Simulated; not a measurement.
# F3CrCe, HSE06: a self-consistent calculation at fixed positions

Program: an electronic-structure code (development build), plane waves with its own PAW datasets. The cell is a known structure type with other elements put in, at an estimated volume. It was generated, and needn't be a real material.

## Input

Lengths are in Å, energies in eV and positions fractional. Keys for the starting density, mixing and convergence are left out.

```yaml
crystal:
  lattice:
    - [4.069438, 0.0, 0.0]
    - [0.0, 4.069438, 0.0]
    - [0.0, 0.0, 4.069438]
  atoms:
    - { symbol: F, position: [0.5, 0.5, 0.0] }
    - { symbol: F, position: [0.0, 0.5, 0.5] }
    - { symbol: F, position: [0.5, 0.0, 0.5] }
    - { symbol: Cr, position: [0.5, 0.5, 0.5] }
    - { symbol: Ce, position: [0.0, 0.0, 0.0] }
kpoints:
  mp_grid: { grid: [3, 3, 3], shift: [0, 0, 0] }
magnetization:
  spin_polarized: false
scf:
  occupations: { method: gaussian, width: 0.2531 }
hamiltonian:
  pseudopotentials: { kind: paw }
  xc: hse06
basis:
  ecutwfc: 420
```

## Result

The hybrid ran on the mesh above. Its free energy and density were then corrected to a 5×5×5 mesh, by adding the change that a PBE run showed between the two meshes.

- Free energy: -12378.8001 eV per cell, -2475.7600 eV per atom (its zero depends on the PAW datasets)
- Valence electrons: 47
- Spin: not polarised

Electrons near each atom are the smooth valence density's integral over a sphere (radii in Å: F 0.96, Cr 1.40, Ce 1.40). The spheres may overlap, only waves up to 11 Å⁻¹ are summed, and the values aren't ionic charges.

| Atom | Electrons |
|---|---|
| F 1 | 6.78 |
| F 2 | 6.78 |
| F 3 | 6.78 |
| Cr 4 | 13.85 |
| Ce 5 | 9.35 |

Long-wave Fourier components of the smooth valence density, as its integral over the cell times exp(-iG·r), in electrons:

| h k l | d, Å | Re | Im |
|---|---|---|---|
| 0 0 1 | 4.069 | -10.3 | 0.00 |
| 0 1 0 | 4.069 | -10.3 | 0.00 |
| 1 0 0 | 4.069 | -10.3 | 0.00 |
| 0 1 1 | 2.877 | 8.25 | 0.00 |
| 0 1 -1 | 2.877 | 8.30 | 0.00 |
| 1 0 1 | 2.877 | 8.25 | 0.00 |
| 1 0 -1 | 2.877 | 8.30 | 0.00 |
| 1 1 0 | 2.877 | 8.30 | 0.00 |
| 1 -1 0 | 2.877 | 8.25 | 0.00 |
| 1 1 1 | 2.349 | 8.87 | 0.00 |
| 1 1 -1 | 2.349 | 8.85 | 0.00 |
| 1 -1 1 | 2.349 | 8.87 | 0.00 |
| 1 -1 -1 | 2.349 | 8.87 | 0.00 |
| 0 0 2 | 2.035 | 20.9 | 0.00 |

A later search on this cell and these settings reached a lower state, so the state above isn't the ground state.
